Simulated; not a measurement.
# Si4Hf4Pt4, a composed functional: a self-consistent calculation at fixed positions

Program: an electronic-structure code (development build), plane waves with its own PAW datasets. The cell is strained, with displaced atoms. It was generated, and needn't be a real material.

## Input

Lengths are in Å, energies in eV and positions fractional. Keys for the starting density, mixing and convergence are left out.

```yaml
crystal:
  lattice:
    - [6.547785, -0.148268, -0.187306]
    - [-0.08791, 3.830744, -0.121847]
    - [-0.214677, -0.235535, 7.69029]
  atoms:
    - { symbol: Si, position: [0.782517, 0.229109, 0.616948] }
    - { symbol: Si, position: [0.700694, 0.790248, 0.137969] }
    - { symbol: Si, position: [0.269371, 0.246816, 0.887309] }
    - { symbol: Si, position: [0.235153, 0.727708, 0.356682] }
    - { symbol: Hf, position: [0.031374, 0.214019, 0.156403] }
    - { symbol: Hf, position: [0.447484, 0.765911, 0.721825] }
    - { symbol: Hf, position: [0.514786, 0.287407, 0.322673] }
    - { symbol: Hf, position: [0.95853, 0.675869, 0.812859] }
    - { symbol: Pt, position: [0.175711, 0.258984, 0.554901] }
    - { symbol: Pt, position: [0.391811, 0.752129, 0.107815] }
    - { symbol: Pt, position: [0.614366, 0.208395, 0.944986] }
    - { symbol: Pt, position: [0.889038, 0.798375, 0.453474] }
kpoints:
  mp_grid: { grid: [3, 5, 3], shift: [0.5, 0.0, 0.0] }
magnetization:
  spin_polarized: false
scf:
  occupations: { method: fermi_dirac }
  lower_state_search: "off"
hamiltonian:
  pseudopotentials: { kind: paw }
  xc: { exchange: r2scan, correlation: pbesol }
basis:
  ecutwfc: 500
```

## Result

- Free energy: -115753.1885 eV per cell, -9646.0990 eV per atom (its zero depends on the PAW datasets)
- Energy extrapolated to zero smearing: -115753.1273 eV per cell
- Valence electrons: 192
- k-points at the start of the run: 23
- Spin: not polarised

Electrons near each atom are the smooth valence density's integral over a sphere (radii in Å: Si 1.40, Hf 1.40, Pt 1.40). The spheres may overlap, only waves up to 11 Å⁻¹ are summed, and the values aren't ionic charges.

| Atom | Electrons |
|---|---|
| Si 1 | 4.09 |
| Si 2 | 4.70 |
| Si 3 | 4.11 |
| Si 4 | 4.31 |
| Hf 5 | 24.02 |
| Hf 6 | 24.13 |
| Hf 7 | 24.21 |
| Hf 8 | 24.06 |
| Pt 9 | 17.35 |
| Pt 10 | 17.88 |
| Pt 11 | 17.55 |
| Pt 12 | 17.41 |

Long-wave Fourier components of the smooth valence density, as the integral over the cell of the density times exp(-iG·r), in electrons:

| h k l | d, Å | Re | Im |
|---|---|---|---|
| 0 0 1 | 7.669 | 4.93 | -0.37 |
| 1 0 0 | 6.534 | -5.26 | -7.72 |
| 1 0 -1 | 5.124 | -2.41 | 0.95 |
| 1 0 1 | 4.836 | -6.20 | 8.59 |
| 0 0 2 | 3.834 | -19.0 | -0.94 |
| 0 1 0 | 3.822 | 0.11 | -1.46 |
| 0 1 -1 | 3.512 | 43.8 | 5.74 |
| 1 0 -2 | 3.395 | 39.2 | 13.0 |
| 1 -1 0 | 3.371 | 1.43 | 0.47 |
| 0 1 1 | 3.336 | -40.6 | -5.99 |
| 2 0 0 | 3.267 | 59.3 | 11.9 |
| 1 1 0 | 3.232 | -4.48 | 2.69 |
| 1 0 2 | 3.226 | -16.5 | -2.32 |
| 1 -1 1 | 3.116 | -24.4 | -8.49 |

This state isn't known to be the ground state.
